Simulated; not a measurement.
# BSiCu2Lu2, r2SCAN: a self-consistent calculation at fixed positions

Program: an electronic-structure code (development build), plane waves with its own PAW datasets. The cell is a crystal's, with a point defect. It was generated, and needn't be a real material.

## Input

Lengths are in Å, energies in eV and positions fractional. Keys for the starting density, mixing and convergence are left out.

```yaml
crystal:
  lattice:
    - [1.983916, 3.594884, 0.021441]
    - [-2.049084, 3.632509, -0.112756]
    - [0.228753, -0.089868, 7.046821]
  atoms:
    - { symbol: B, position: [0.347309, 0.321239, 0.745151] }
    - { symbol: Si, position: [0.669818, 0.651301, 0.255385] }
    - { symbol: Cu, position: [0.356418, 0.319266, 0.243607] }
    - { symbol: Cu, position: [0.658081, 0.645611, 0.749489] }
    - { symbol: Lu, position: [0.021278, 0.999339, 0.995002] }
    - { symbol: Lu, position: [0.998587, 0.000107, 0.483777] }
kpoints:
  mp_grid: { grid: [5, 5, 3], shift: [0.0, 0.5, 0.5] }
magnetization:
  spin_polarized: false
scf:
  occupations: { method: gaussian, width: 0.1516 }
  lower_state_search: "off"
hamiltonian:
  pseudopotentials: { kind: paw }
  xc: r2scan
basis:
  ecutwfc: 500
```

## Result

- Free energy: -43547.2749 eV per cell, -7257.8791 eV per atom (its zero depends on the PAW datasets)
- Energy extrapolated to zero smearing: -43547.2617 eV per cell
- Valence electrons: 95
- k-points at the start of the run: 38
- Spin: not polarised

Electrons near each atom are the smooth valence density's integral over a sphere (radii in Å: B 1.15, Si 1.40, Cu 1.40, Lu 1.40). The spheres may overlap, only waves up to 11 Å⁻¹ are summed, and the values aren't ionic charges.

| Atom | Electrons |
|---|---|
| B 1 | 2.39 |
| Si 2 | 3.63 |
| Cu 3 | 18.92 |
| Cu 4 | 18.60 |
| Lu 5 | 22.82 |
| Lu 6 | 22.84 |

Long-wave Fourier components of the smooth valence density, as its integral over the cell times exp(-iG·r), in electrons:

| h k l | d, Å | Re | Im |
|---|---|---|---|
| 0 0 1 | 7.034 | 0.57 | -2.17 |
| 1 1 0 | 3.612 | 23.8 | -3.10 |
| 0 1 0 | 3.543 | 19.6 | -1.96 |
| 0 0 2 | 3.517 | 2.51 | 3.65 |
| 1 0 0 | 3.492 | 17.1 | -1.49 |
| 0 1 -1 | 3.256 | 23.0 | 3.48 |
| 1 1 -1 | 3.246 | -25.5 | -2.24 |
| 1 0 1 | 3.185 | -22.2 | -3.42 |
| 1 1 1 | 3.182 | 24.8 | -1.50 |
| 0 1 1 | 3.079 | -22.9 | -4.44 |
| 1 0 -1 | 3.073 | 21.3 | -2.60 |
| 0 1 -2 | 2.587 | 46.6 | -2.71 |
| 1 1 -2 | 2.551 | 40.5 | -6.02 |
| 1 0 2 | 2.535 | 45.9 | 2.39 |

This state isn't known to be the ground state.
